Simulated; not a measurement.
# F6FeGe, PBE: a self-consistent calculation at fixed positions

Program: an electronic-structure code (development build), plane waves with its own PAW datasets. The cell is a known structure type with other elements put in, then strained and with its atoms displaced. It was generated, and needn't be a real material.

## Input

Lengths are in Å, energies in eV and positions fractional. Keys for the starting density, mixing and convergence are left out.

```yaml
crystal:
  lattice:
    - [5.155765, -0.04458, 0.022312]
    - [-2.61649, 4.436503, -0.040755]
    - [-2.570905, 1.463293, 4.641664]
  atoms:
    - { symbol: F, position: [0.423034, 0.99062, 0.25918] }
    - { symbol: F, position: [0.022336, 0.237499, 0.235078] }
    - { symbol: F, position: [0.830012, 0.583234, 0.270736] }
    - { symbol: F, position: [0.56483, 0.000198, 0.749895] }
    - { symbol: F, position: [0.000615, 0.8147, 0.768261] }
    - { symbol: F, position: [0.208866, 0.441577, 0.739694] }
    - { symbol: Fe, position: [0.487608, 0.469401, 0.508998] }
    - { symbol: Ge, position: [0.969176, 0.973588, 0.97442] }
kpoints:
  mp_grid: { grid: [4, 4, 4], shift: [0.5, 0.0, 0.5] }
magnetization:
  spin_polarized: false
scf:
  occupations: { method: fermi_dirac }
  lower_state_search: "off"
hamiltonian:
  pseudopotentials: { kind: paw }
  xc: pbe
basis:
  ecutwfc: 420
```

## Result

- Free energy: -13621.0072 eV per cell, -1702.6259 eV per atom (its zero depends on the PAW datasets)
- Energy extrapolated to zero smearing: -13620.8738 eV per cell
- Valence electrons: 72
- k-points at the start of the run: 32
- Spin: not polarised

Electrons near each atom are the smooth valence density's integral over a sphere (radii in Å: F 0.96, Fe 1.40, Ge 1.40). The spheres may overlap, only waves up to 11 Å⁻¹ are summed, and the values aren't ionic charges.

| Atom | Electrons |
|---|---|
| F 1 | 6.60 |
| F 2 | 6.58 |
| F 3 | 6.63 |
| F 4 | 6.64 |
| F 5 | 6.70 |
| F 6 | 6.60 |
| Fe 7 | 14.67 |
| Ge 8 | 13.37 |

Long-wave Fourier components of the smooth valence density, as its integral over the cell times exp(-iG·r), in electrons:

| h k l | d, Å | Re | Im |
|---|---|---|---|
| 0 0 1 | 4.662 | -2.49 | 2.47 |
| 1 -1 -1 | 4.254 | 4.15 | -1.84 |
| 0 1 0 | 4.225 | 2.19 | 0.00 |
| 1 0 0 | 4.214 | 3.48 | -0.89 |
| 1 -1 0 | 3.800 | 16.3 | -0.91 |
| 1 0 -1 | 3.734 | 18.7 | 3.28 |
| 0 1 1 | 3.710 | 17.1 | 6.21 |
| 0 1 -1 | 2.758 | 25.3 | 1.27 |
| 1 0 1 | 2.743 | 24.3 | 1.87 |
| 1 -1 -2 | 2.739 | 20.7 | -2.64 |
| 2 -1 -1 | 2.578 | 4.65 | -0.40 |
| 1 -2 -1 | 2.575 | 8.33 | -7.25 |
| 1 1 0 | 2.537 | 3.82 | 6.28 |
| 1 -1 1 | 2.389 | -5.40 | 4.73 |

This state isn't known to be the ground state.
